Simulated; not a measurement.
# CrS2Li, r2SCANh: a self-consistent calculation at fixed positions

Program: an electronic-structure code (development build), plane waves with its own PAW datasets. The cell matches entry 4344371 of the Crystallography Open Database, at 0.976 times its volume per atom.

## Input

Lengths are in Å, energies in eV and positions fractional. Keys for the starting density, mixing and convergence are left out.

```yaml
crystal:
  lattice:
    - [1.714148, 2.968988, 0.0]
    - [-1.714148, 2.968988, 0.0]
    - [0.0, 0.0, 5.971742]
  atoms:
    - { symbol: Cr, position: [0.0, 0.0, 0.0], spin: 3.0 }
    - { symbol: S, position: [0.3333, 0.3334, 0.2247] }
    - { symbol: S, position: [0.6667, 0.6666, 0.7753] }
    - { symbol: Li, position: [0.0, 0.0, 0.5] }
kpoints:
  mp_grid: { grid: [4, 4, 2], shift: [0, 0, 0] }
magnetization:
  spin_polarized: true
scf:
  occupations: { method: fermi_dirac }
hamiltonian:
  pseudopotentials: { kind: paw }
  xc: r2scanh
basis:
  ecutwfc: 500
```

## Result

The hybrid ran on the mesh above. Its free energy and density were then corrected to a 6×6×3 mesh, by adding the change that an r2SCAN run showed between the two meshes.

- Free energy: -5403.8869 eV per cell, -1350.9717 eV per atom (its zero depends on the PAW datasets)
- Valence electrons: 29
- k-points at the start of the run: 14
- Spin: collinear
- Total spin moment of the cell: about 3.0 μB

Electrons near each atom are the smooth valence density's integral over a sphere (radii in Å: Cr 1.40, S 1.32, Li 1.40). The spheres may overlap, only waves up to 11 Å⁻¹ are summed, and the values aren't ionic charges. The spin moments are the program's own, from other spheres that don't overlap.

| Atom | Electrons | Spin moment, μB |
|---|---|---|
| Cr 1 | 13.46 | 2.78 |
| S 2 | 5.54 | -0.05 |
| S 3 | 5.54 | -0.05 |
| Li 4 | 2.79 | 0.00 |

Long-wave Fourier components of the smooth valence density, as its integral over the cell times exp(-iG·r), in electrons:

| h k l | d, Å | Re | Im |
|---|---|---|---|
| 0 0 1 | 5.972 | 11.4 | 0.00 |
| 0 0 2 | 2.986 | 6.10 | 0.00 |
| 0 1 0 | 2.969 | 8.47 | 0.00 |
| 1 0 0 | 2.969 | 8.47 | 0.00 |
| 1 1 0 | 2.969 | 8.47 | 0.00 |
| 0 1 1 | 2.659 | 2.91 | 0.00 |
| 0 1 -1 | 2.659 | 10.1 | 0.00 |
| 1 0 1 | 2.659 | 2.91 | 0.00 |
| 1 0 -1 | 2.659 | 10.1 | 0.00 |
| 1 1 1 | 2.659 | 10.1 | 0.00 |
| 1 1 -1 | 2.659 | 2.91 | 0.00 |
| 0 1 2 | 2.105 | 8.87 | 0.00 |
| 0 1 -2 | 2.105 | 10.0 | 0.00 |
| 1 0 2 | 2.105 | 8.87 | 0.00 |

This state isn't known to be the ground state. A hybrid can settle in a wrong state on a partly filled d or f shell, so these values are doubtful.
